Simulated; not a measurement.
# F6SiBa, a composed functional: a self-consistent calculation at fixed positions

Program: an electronic-structure code (development build), plane waves with its own PAW datasets. The cell is strained, with displaced atoms. It was generated, and needn't be a real material.

## Input

Lengths are in Å, energies in eV and positions fractional. Keys for the starting density, mixing and convergence are left out.

```yaml
crystal:
  lattice:
    - [3.705324, 2.139507, 2.392131]
    - [-3.640667, 2.087807, 2.338625]
    - [-0.012446, -4.198252, 2.339594]
  atoms:
    - { symbol: F, position: [0.215144, 0.922356, 0.247603] }
    - { symbol: F, position: [0.252858, 0.279164, 0.946126] }
    - { symbol: F, position: [0.91292, 0.220158, 0.285206] }
    - { symbol: F, position: [0.738355, 0.094649, 0.739555] }
    - { symbol: F, position: [0.087486, 0.727849, 0.763322] }
    - { symbol: F, position: [0.729277, 0.729034, 0.094965] }
    - { symbol: Si, position: [0.971108, 0.015372, 0.997576] }
    - { symbol: Ba, position: [0.491367, 0.499438, 0.475915] }
kpoints:
  mp_grid: { grid: [4, 4, 4], shift: [0.0, 0.5, 0.5] }
magnetization:
  spin_polarized: false
scf:
  occupations: { method: fermi_dirac }
  lower_state_search: "off"
hamiltonian:
  pseudopotentials: { kind: paw }
  xc: { exchange: { slater: 0.61, rpw86: 0.39 }, correlation: pbe }
basis:
  ecutwfc: 420
```

## Result

- Free energy: -11233.2698 eV per cell, -1404.1587 eV per atom (its zero depends on the PAW datasets)
- Energy extrapolated to zero smearing: -11233.2698 eV per cell
- Valence electrons: 56
- k-points at the start of the run: 32
- Spin: not polarised

Electrons near each atom are the smooth valence density's integral over a sphere (radii in Å: F 0.96, Si 1.40, Ba 1.40). The spheres may overlap, only waves up to 11 Å⁻¹ are summed, and the values aren't ionic charges.

| Atom | Electrons |
|---|---|
| F 1 | 6.77 |
| F 2 | 6.72 |
| F 3 | 6.78 |
| F 4 | 6.75 |
| F 5 | 6.69 |
| F 6 | 6.71 |
| Si 7 | 6.61 |
| Ba 8 | 7.28 |

Long-wave Fourier components of the smooth valence density, as the integral over the cell of the density times exp(-iG·r), in electrons:

| h k l | d, Å | Re | Im |
|---|---|---|---|
| 1 0 0 | 4.779 | 6.85 | 0.02 |
| 0 0 1 | 4.689 | 6.20 | -2.28 |
| 0 1 0 | 4.688 | 5.18 | -0.61 |
| 1 0 -1 | 3.673 | 4.85 | -1.16 |
| 1 -1 0 | 3.672 | 6.64 | 1.40 |
| 0 1 -1 | 3.629 | 3.83 | 2.79 |
| 1 0 1 | 3.095 | 2.81 | -2.25 |
| 1 1 0 | 3.095 | 5.99 | 1.47 |
| 0 1 1 | 3.071 | 2.12 | -0.29 |
| 1 -1 -1 | 2.892 | 7.83 | 4.27 |
| 1 1 -1 | 2.890 | 6.15 | 2.14 |
| 1 -1 1 | 2.890 | 6.60 | -6.08 |
| 2 0 0 | 2.390 | -11.5 | -3.38 |
| 1 1 1 | 2.357 | -26.4 | -0.63 |

This state isn't known to be the ground state.
